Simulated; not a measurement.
# Ge2Hf2O8, a composed functional: a self-consistent calculation at fixed positions

Program: an electronic-structure code (development build), plane waves with its own PAW datasets. The cell is a slab in vacuum. It was generated, and needn't be a real material.

## Input

Lengths are in Å, energies in eV and positions fractional. Keys for the starting density, mixing and convergence are left out.

```yaml
crystal:
  lattice:
    - [4.945501, 0.0, 0.0]
    - [2.370165, -5.967959, 0.0]
    - [0.0, 0.0, 20.55040194]
  atoms:
    - { symbol: Ge, position: [0.93462, 0.127723, 0.46940098] }
    - { symbol: Ge, position: [0.64524, 0.708148, 0.52446743] }
    - { symbol: Hf, position: [0.35083, 0.300075, 0.58178351] }
    - { symbol: Hf, position: [0.235713, 0.531445, 0.41419571] }
    - { symbol: O, position: [0.103784, 0.32828, 0.49329069] }
    - { symbol: O, position: [0.356545, 0.960921, 0.56703264] }
    - { symbol: O, position: [0.62337, 0.211448, 0.41361721] }
    - { symbol: O, position: [0.804552, 0.753783, 0.44687608] }
    - { symbol: O, position: [0.474933, 0.521002, 0.50465356] }
    - { symbol: O, position: [0.218187, 0.901258, 0.42885353] }
    - { symbol: O, position: [0.959582, 0.640206, 0.58638279] }
    - { symbol: O, position: [0.789273, 0.075964, 0.54867741] }
kpoints:
  mp_grid: { grid: [4, 3, 1], shift: [0.5, 0.5, 0.0] }
magnetization:
  spin_polarized: false
scf:
  occupations: { method: fermi_dirac, width: 0.0371 }
  lower_state_search: "off"
hamiltonian:
  pseudopotentials: { kind: paw }
  xc: { exchange: r2scan, correlation: pbe }
efield:
  axis: 3
  dipole_correction: true
basis:
  ecutwfc: 500
```

## Result

- Free energy: -44614.5552 eV per cell, -3717.8796 eV per atom (its zero depends on the PAW datasets)
- Energy extrapolated to zero smearing: -44614.5552 eV per cell
- Valence electrons: 128
- k-points at the start of the run: 6
- Spin: not polarised

Electrons near each atom are the smooth valence density's integral over a sphere (radii in Å: Ge 1.40, Hf 1.40, O 0.95). The spheres may overlap, only waves up to 11 Å⁻¹ are summed, and the values aren't ionic charges.

| Atom | Electrons |
|---|---|
| Ge 1 | 14.08 |
| Ge 2 | 13.90 |
| Hf 3 | 23.64 |
| Hf 4 | 23.61 |
| O 5 | 5.77 |
| O 6 | 5.64 |
| O 7 | 5.67 |
| O 8 | 5.68 |
| O 9 | 5.81 |
| O 10 | 5.67 |
| O 11 | 5.59 |
| O 12 | 5.66 |

Long-wave Fourier components of the smooth valence density, as its integral over the cell times exp(-iG·r), in electrons:

| h k l | d, Å | Re | Im |
|---|---|---|---|
| 0 0 1 | 20.550 | -116 | -1.44 |
| 0 0 2 | 10.275 | 84.3 | 2.18 |
| 0 0 3 | 6.850 | -42.2 | -1.87 |
| 0 1 0 | 5.968 | -18.5 | -11.4 |
| 0 1 1 | 5.731 | 22.7 | 14.4 |
| 0 1 -1 | 5.731 | 8.38 | 5.01 |
| 0 1 2 | 5.161 | -19.6 | -13.0 |
| 0 1 -2 | 5.161 | 4.37 | 2.46 |
| 0 0 4 | 5.138 | 1.81 | 0.64 |
| 1 0 0 | 4.596 | -5.80 | -22.3 |
| 1 1 0 | 4.541 | -7.25 | 27.6 |
| 0 1 3 | 4.500 | 10.9 | 7.53 |
| 0 1 -3 | 4.500 | -15.1 | -8.46 |
| 1 0 1 | 4.486 | 2.60 | 10.3 |

This state isn't known to be the ground state.
